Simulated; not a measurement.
# AuSb2, r2SCAN: a self-consistent calculation at fixed positions

Program: an electronic-structure code (development build), plane waves with its own PAW datasets. The cell matches entry 9009002 of the Crystallography Open Database, at 1.011 times its volume per atom.

## Input

Lengths are in Å, energies in eV and positions fractional. Keys for the starting density, mixing and convergence are left out.

```yaml
crystal:
  lattice:
    - [0.0, 3.339875, 3.339875]
    - [3.339875, 0.0, 3.339875]
    - [3.339875, 3.339875, 0.0]
  atoms:
    - { symbol: Au, position: [0.0, 0.0, 0.0] }
    - { symbol: Sb, position: [0.25, 0.25, 0.25] }
    - { symbol: Sb, position: [0.75, 0.75, 0.75] }
kpoints:
  mp_grid: { grid: [5, 5, 5], shift: [0.0, 0.0, 0.0] }
magnetization:
  spin_polarized: false
scf:
  occupations: { method: methfessel_paxton, width: 0.0383 }
  lower_state_search: "off"
hamiltonian:
  pseudopotentials: { kind: paw }
  xc: r2scan
basis:
  ecutwfc: 500
```

## Result

- Free energy: -26161.1007 eV per cell, -8720.3669 eV per atom (its zero depends on the PAW datasets)
- Energy extrapolated to zero smearing: -26161.1003 eV per cell
- Valence electrons: 49
- k-points at the start of the run: 10
- Spin: not polarised

Electrons near each atom are the smooth valence density's integral over a sphere (radii in Å: Au 1.40, Sb 1.40). The spheres may overlap, only waves up to 11 Å⁻¹ are summed, and the values aren't ionic charges.

| Atom | Electrons |
|---|---|
| Au 1 | 17.95 |
| Sb 2 | 13.05 |
| Sb 3 | 13.05 |

Long-wave Fourier components of the smooth valence density, as its integral over the cell times exp(-iG·r), in electrons:

| h k l | d, Å | Re | Im |
|---|---|---|---|
| 0 0 1 | 3.857 | 14.0 | 0.00 |
| 0 1 0 | 3.857 | 14.0 | 0.00 |
| 1 0 0 | 3.857 | 14.0 | 0.00 |
| 1 1 1 | 3.857 | 14.0 | 0.00 |
| 0 1 1 | 3.340 | -6.45 | 0.00 |
| 1 0 1 | 3.340 | -6.45 | 0.00 |
| 1 1 0 | 3.340 | -6.45 | 0.00 |
| 0 1 -1 | 2.362 | 23.1 | 0.00 |
| 1 0 -1 | 2.362 | 23.1 | 0.00 |
| 1 1 2 | 2.362 | 23.1 | 0.00 |
| 1 -1 0 | 2.362 | 23.1 | 0.00 |
| 1 2 1 | 2.362 | 23.1 | 0.00 |
| 2 1 1 | 2.362 | 23.1 | 0.00 |
| 0 1 2 | 2.014 | 7.04 | 0.00 |

This state isn't known to be the ground state.
